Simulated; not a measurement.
# VO2Li, PBE: a self-consistent calculation at fixed positions

Program: an electronic-structure code (development build), plane waves with its own PAW datasets. The cell is strained, with displaced atoms. It was generated, and needn't be a real material.

## Input

Lengths are in Å, energies in eV and positions fractional. Keys for the starting density, mixing and convergence are left out.

```yaml
crystal:
  lattice:
    - [2.884607, 0.099283, 0.022637]
    - [-1.356322, 2.431376, -0.062633]
    - [-1.374354, 0.674523, 4.883488]
  atoms:
    - { symbol: V, position: [0.497495, 0.517119, 0.500569], spin: 2, spin_axis: [1.0, 0.0, 0.0] }
    - { symbol: O, position: [0.245103, 0.753599, 0.734029] }
    - { symbol: O, position: [0.765336, 0.243336, 0.272299] }
    - { symbol: Li, position: [0.002251, 0.02109, 0.00257] }
kpoints:
  mp_grid: { grid: [7, 7, 4], shift: [0.0, 0.0, 0.0] }
magnetization:
  noncollinear: true
  spin_orbit: false
  spin_spiral: { q: [-0.208, -0.495, -0.004] }
scf:
  occupations: { method: gaussian, width: 0.0205 }
hamiltonian:
  pseudopotentials: { kind: paw }
  xc: pbe
basis:
  ecutwfc: 420
```

## Result

- Free energy: -4255.8636 eV per cell, -1063.9659 eV per atom (its zero depends on the PAW datasets)
- Energy extrapolated to zero smearing: -4255.8634 eV per cell
- Valence electrons: 28
- k-points at the start of the run: 99
- Spin: spinor wavefunctions

Electrons near each atom are the smooth valence density's integral over a sphere (radii in Å: V 1.40, O 0.95, Li 1.40). The spheres may overlap, only waves up to 11 Å⁻¹ are summed, and the values aren't ionic charges. The spin moments are the program's own, under a smooth weight round each atom that overlaps its neighbours', so an atom can show some of a neighbour's spin and they needn't add up to the total. Each is in the spiral's frame at its atom.

| Atom | Electrons | Spin moment (x, y, z), μB |
|---|---|---|
| V 1 | 13.10 | 1.26, 0.00, 0.00 |
| O 2 | 5.76 | 0.03, 0.07, 0.00 |
| O 3 | 5.77 | -0.02, -0.06, 0.00 |
| Li 4 | 3.39 | 0.00, 0.00, 0.00 |

Long-wave Fourier components of the smooth valence density, as its integral over the cell times exp(-iG·r), in electrons:

| h k l | d, Å | Re | Im |
|---|---|---|---|
| 0 0 1 | 4.908 | -9.58 | 0.03 |
| 1 0 0 | 2.527 | -5.07 | -0.15 |
| 0 1 0 | 2.458 | -5.11 | 0.54 |
| 0 0 2 | 2.454 | 1.29 | 0.20 |
| 1 0 -1 | 2.429 | 1.07 | 0.24 |
| 1 -1 -1 | 2.371 | -4.98 | -0.65 |
| 1 -1 0 | 2.321 | 1.05 | 1.34 |
| 0 1 1 | 2.316 | 1.05 | -0.92 |
| 1 0 1 | 2.100 | 14.0 | -0.31 |
| 0 1 -1 | 2.095 | 13.9 | -0.62 |
| 1 -1 -2 | 1.988 | 13.0 | 0.94 |
| 1 0 -2 | 1.941 | -3.06 | -0.10 |
| 1 -1 1 | 1.902 | -2.72 | -0.58 |
| 0 1 2 | 1.856 | -2.68 | 0.34 |

This state isn't known to be the ground state.
